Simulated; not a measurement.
# Be2Cr2, PBE: a self-consistent calculation at fixed positions

Program: an electronic-structure code (development build), plane waves with its own PAW datasets. The cell is a known structure type with other elements put in, at an estimated volume. It was generated, and needn't be a real material.

## Input

Lengths are in Å, energies in eV and positions fractional. Keys for the starting density, mixing and convergence are left out.

```yaml
crystal:
  lattice:
    - [2.989445, 0.0, 0.0]
    - [-1.494723, 2.588937, 0.0]
    - [0.0, 0.0, 4.854616]
  atoms:
    - { symbol: Be, position: [0.33333, 0.66667, 0.0] }
    - { symbol: Be, position: [0.66666, 0.33333, 0.5] }
    - { symbol: Cr, position: [0.33333, 0.66667, 0.3775] }
    - { symbol: Cr, position: [0.66666, 0.33333, 0.8775] }
kpoints:
  mp_grid: { grid: [7, 7, 4], shift: [0.0, 0.0, 0.0] }
magnetization:
  spin_polarized: false
scf:
  occupations: { method: fermi_dirac, width: 0.0442 }
  lower_state_search: "off"
hamiltonian:
  pseudopotentials: { kind: paw }
  xc: pbe
basis:
  ecutwfc: 420
```

## Result

- Free energy: -6930.6014 eV per cell, -1732.6503 eV per atom (its zero depends on the PAW datasets)
- Energy extrapolated to zero smearing: -6930.5906 eV per cell
- Valence electrons: 32
- k-points at the start of the run: 24
- Spin: not polarised

Electrons near each atom are the smooth valence density's integral over a sphere (radii in Å: Be 1.31, Cr 1.40). The spheres may overlap, only waves up to 11 Å⁻¹ are summed, and the values aren't ionic charges.

| Atom | Electrons |
|---|---|
| Be 1 | 4.55 |
| Be 2 | 4.55 |
| Cr 3 | 14.21 |
| Cr 4 | 14.21 |

Long-wave Fourier components of the smooth valence density, as its integral over the cell times exp(-iG·r), in electrons:

| h k l | d, Å | Re | Im |
|---|---|---|---|
| 0 1 0 | 2.589 | -8.91 | 0.00 |
| 1 -1 0 | 2.589 | -8.91 | 0.00 |
| 1 0 0 | 2.589 | -8.91 | 0.00 |
| 0 0 2 | 2.427 | 1.27 | 15.9 |
| 0 1 1 | 2.284 | 9.10 | -8.90 |
| 0 1 -1 | 2.284 | -9.10 | -8.90 |
| 1 0 1 | 2.284 | -9.10 | 8.90 |
| 1 0 -1 | 2.284 | 9.10 | 8.90 |
| 1 -1 1 | 2.284 | 9.10 | -8.90 |
| 1 -1 -1 | 2.284 | -9.10 | -8.90 |
| 0 1 2 | 1.771 | -0.20 | -5.75 |
| 0 1 -2 | 1.771 | -0.20 | 5.75 |
| 1 0 2 | 1.771 | -0.20 | -5.75 |
| 1 0 -2 | 1.771 | -0.20 | 5.75 |

This state isn't known to be the ground state.
